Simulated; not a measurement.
# AgCrSe2, a composed functional: a self-consistent calculation at fixed positions

Program: an electronic-structure code (development build), plane waves with its own PAW datasets. The cell is a known structure type with other elements put in, then strained and with its atoms displaced. It was generated, and needn't be a real material.

## Input

Lengths are in Å, energies in eV and positions fractional. Keys for the starting density, mixing and convergence are left out.

```yaml
crystal:
  lattice:
    - [1.760615, 3.184123, 0.008272]
    - [-1.762239, 3.18506, 0.021319]
    - [-0.024926, -2.089713, 6.804082]
  atoms:
    - { symbol: Ag, position: [0.127564, 0.218692, 0.46541] }
    - { symbol: Cr, position: [0.993612, 0.021913, 0.990583], spin: 3.0 }
    - { symbol: Se, position: [0.168518, 0.322227, 0.81237] }
    - { symbol: Se, position: [0.779163, 0.649379, 0.192472] }
kpoints:
  mp_grid: { grid: [6, 6, 3], shift: [0, 0, 0] }
magnetization:
  spin_polarized: true
scf:
  occupations: { method: fermi_dirac }
hamiltonian:
  pseudopotentials: { kind: paw }
  xc:
    exchange: pbe
    correlation: pbe
    exx: { coeff: 0.242, omega: 0.126 }
basis:
  ecutwfc: 420
```

## Result

- Free energy: -21912.5525 eV per cell, -5478.1381 eV per atom (its zero depends on the PAW datasets)
- Energy extrapolated to zero smearing: -21912.5523 eV per cell
- Valence electrons: 65
- k-points at the start of the run: 56
- Spin: collinear
- Total spin moment of the cell: about 3.0 μB

Electrons near each atom are the smooth valence density's integral over a sphere (radii in Å: Ag 1.40, Cr 1.40, Se 1.40). The spheres may overlap, only waves up to 11 Å⁻¹ are summed, and the values aren't ionic charges. The spin moments are the program's own, from other spheres that don't overlap.

| Atom | Electrons | Spin moment, μB |
|---|---|---|
| Ag 1 | 18.16 | 0.00 |
| Cr 2 | 13.70 | 2.69 |
| Se 3 | 15.45 | -0.07 |
| Se 4 | 15.39 | -0.05 |

Long-wave Fourier components of the smooth valence density, as its integral over the cell times exp(-iG·r), in electrons:

| h k l | d, Å | Re | Im |
|---|---|---|---|
| 0 0 1 | 6.814 | 6.55 | -3.14 |
| 0 0 2 | 3.407 | 5.31 | 7.48 |
| 1 1 -1 | 3.142 | 15.2 | 6.31 |
| 0 1 0 | 3.054 | 0.48 | -14.9 |
| 1 1 0 | 3.049 | -18.8 | -16.9 |
| 1 0 0 | 3.047 | 25.8 | -7.57 |
| 1 0 -1 | 2.952 | -13.2 | 7.57 |
| 0 1 -1 | 2.943 | -11.8 | 8.40 |
| 1 1 -2 | 2.691 | 14.9 | -2.98 |
| 0 1 1 | 2.653 | 16.0 | 10.7 |
| 1 0 1 | 2.637 | 18.7 | 10.1 |
| 1 1 1 | 2.524 | 2.27 | 7.34 |
| 1 0 -2 | 2.463 | -4.91 | -14.0 |
| 0 1 -2 | 2.449 | 1.35 | -12.9 |

This state isn't known to be the ground state.
